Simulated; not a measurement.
# Ba2AgBrO2, a composed functional: a self-consistent calculation at fixed positions

Program: an electronic-structure code (development build), plane waves with its own PAW datasets. The cell is a known structure type with other elements put in, then strained and with its atoms displaced. It was generated, and needn't be a real material.

## Input

Lengths are in Å, energies in eV and positions fractional. Keys for the starting density, mixing and convergence are left out.

```yaml
crystal:
  lattice:
    - [4.474335, -0.016362, -0.00934]
    - [-2.251338, 3.934591, -0.044618]
    - [-2.263284, 1.186626, 10.294615]
  atoms:
    - { symbol: Ba, position: [0.69928, 0.205158, 0.232398] }
    - { symbol: Ba, position: [0.215593, 0.683924, 0.763098] }
    - { symbol: Ag, position: [0.581242, 0.569821, 0.515037] }
    - { symbol: Br, position: [0.007445, 0.025873, 0.987466] }
    - { symbol: O, position: [0.480078, 0.56614, 0.306646] }
    - { symbol: O, position: [0.523254, 0.434909, 0.695638] }
kpoints:
  mp_grid: { grid: [5, 5, 2], shift: [0.0, 0.0, 0.5] }
magnetization:
  spin_polarized: false
scf:
  occupations: { method: fermi_dirac }
  lower_state_search: "off"
hamiltonian:
  pseudopotentials: { kind: paw }
  xc: { exchange: r2scan, correlation: pbe }
basis:
  ecutwfc: 500
```

## Result

- Free energy: -23467.7610 eV per cell, -3911.2935 eV per atom (its zero depends on the PAW datasets)
- Energy extrapolated to zero smearing: -23467.7610 eV per cell
- Valence electrons: 58
- k-points at the start of the run: 25
- Spin: not polarised

Electrons near each atom are the smooth valence density's integral over a sphere (radii in Å: Ba 1.40, Ag 1.40, Br 1.40, O 0.95). The spheres may overlap, only waves up to 11 Å⁻¹ are summed, and the values aren't ionic charges.

| Atom | Electrons |
|---|---|
| Ba 1 | 7.35 |
| Ba 2 | 7.37 |
| Ag 3 | 18.24 |
| Br 4 | 6.14 |
| O 5 | 5.60 |
| O 6 | 5.69 |

Long-wave Fourier components of the smooth valence density, as its integral over the cell times exp(-iG·r), in electrons:

| h k l | d, Å | Re | Im |
|---|---|---|---|
| 0 0 1 | 10.304 | -14.0 | 2.29 |
| 0 0 2 | 5.152 | -0.34 | -2.43 |
| 0 1 0 | 3.906 | -19.5 | 5.41 |
| 1 -1 -1 | 3.865 | -18.5 | -0.17 |
| 1 0 0 | 3.837 | -19.5 | 6.93 |
| 1 -1 0 | 3.789 | 17.9 | 0.15 |
| 0 1 1 | 3.782 | 14.7 | -11.2 |
| 1 0 -1 | 3.773 | 12.8 | -8.84 |
| 0 1 -1 | 3.536 | 24.5 | -2.80 |
| 1 -1 -2 | 3.469 | 22.8 | 0.50 |
| 1 0 1 | 3.442 | 25.2 | -5.38 |
| 0 0 3 | 3.435 | -3.57 | 4.44 |
| 1 -1 1 | 3.311 | -9.62 | 2.98 |
| 1 0 -2 | 3.308 | -3.92 | 3.32 |

This state isn't known to be the ground state.
